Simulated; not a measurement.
# SnMnO3, r2SCAN with spin-orbit coupling: a self-consistent calculation at fixed positions

Program: an electronic-structure code (development build), plane waves with its own PAW datasets. The cell is a known structure type with other elements put in, at an estimated volume. It was generated, and needn't be a real material.

## Input

Lengths are in Å, energies in eV and positions fractional. Keys for the starting density, mixing and convergence are left out.

```yaml
crystal:
  lattice:
    - [3.864577, 0.0, 0.0]
    - [0.0, 3.864577, 0.0]
    - [0.0, 0.0, 3.864577]
  atoms:
    - { symbol: Sn, position: [0.0, 0.0, 0.0] }
    - { symbol: Mn, position: [0.5, 0.5, 0.5] }
    - { symbol: O, position: [0.0, 0.5, 0.5] }
    - { symbol: O, position: [0.5, 0.0, 0.5] }
    - { symbol: O, position: [0.5, 0.5, 0.0] }
kpoints:
  mp_grid: { grid: [5, 5, 5], shift: [0.0, 0.0, 0.0] }
magnetization:
  noncollinear: true
  spin_orbit: true
scf:
  occupations: { method: fermi_dirac }
hamiltonian:
  pseudopotentials: { kind: paw_fr }
  xc: r2scan
basis:
  ecutwfc: 500
```

## Result

- Free energy: -11634.8790 eV per cell, -2326.9758 eV per atom (its zero depends on the PAW datasets)
- Energy extrapolated to zero smearing: -11634.7856 eV per cell
- Valence electrons: 47
- k-points at the start of the run: 10
- Spin: spinor wavefunctions, with every site's spin moment under 0.01 μB

Electrons near each atom are the smooth valence density's integral over a sphere (radii in Å: Sn 1.40, Mn 1.40, O 0.95). The spheres may overlap, only waves up to 11 Å⁻¹ are summed, and the values aren't ionic charges.

| Atom | Electrons |
|---|---|
| Sn 1 | 11.82 |
| Mn 2 | 15.55 |
| O 3 | 5.66 |
| O 4 | 5.66 |
| O 5 | 5.66 |

Long-wave Fourier components of the smooth valence density, as the integral over the cell of the density times exp(-iG·r), in electrons:

| h k l | d, Å | Re | Im |
|---|---|---|---|
| 0 0 1 | 3.865 | -7.05 | 0.00 |
| 0 1 0 | 3.865 | -7.05 | 0.00 |
| 1 0 0 | 3.865 | -7.05 | 0.00 |
| 0 1 1 | 2.733 | 12.9 | 0.00 |
| 0 1 -1 | 2.733 | 12.9 | 0.00 |
| 1 0 1 | 2.733 | 12.9 | 0.00 |
| 1 0 -1 | 2.733 | 12.9 | 0.00 |
| 1 1 0 | 2.733 | 12.9 | 0.00 |
| 1 -1 0 | 2.733 | 12.9 | 0.00 |
| 1 1 1 | 2.231 | 8.17 | 0.00 |
| 1 1 -1 | 2.231 | 8.17 | 0.00 |
| 1 -1 1 | 2.231 | 8.17 | 0.00 |
| 1 -1 -1 | 2.231 | 8.17 | 0.00 |
| 0 0 2 | 1.932 | 20.7 | 0.00 |

A later search on this cell and these settings reached a state 345 meV per atom lower, so the state above isn't the ground state.
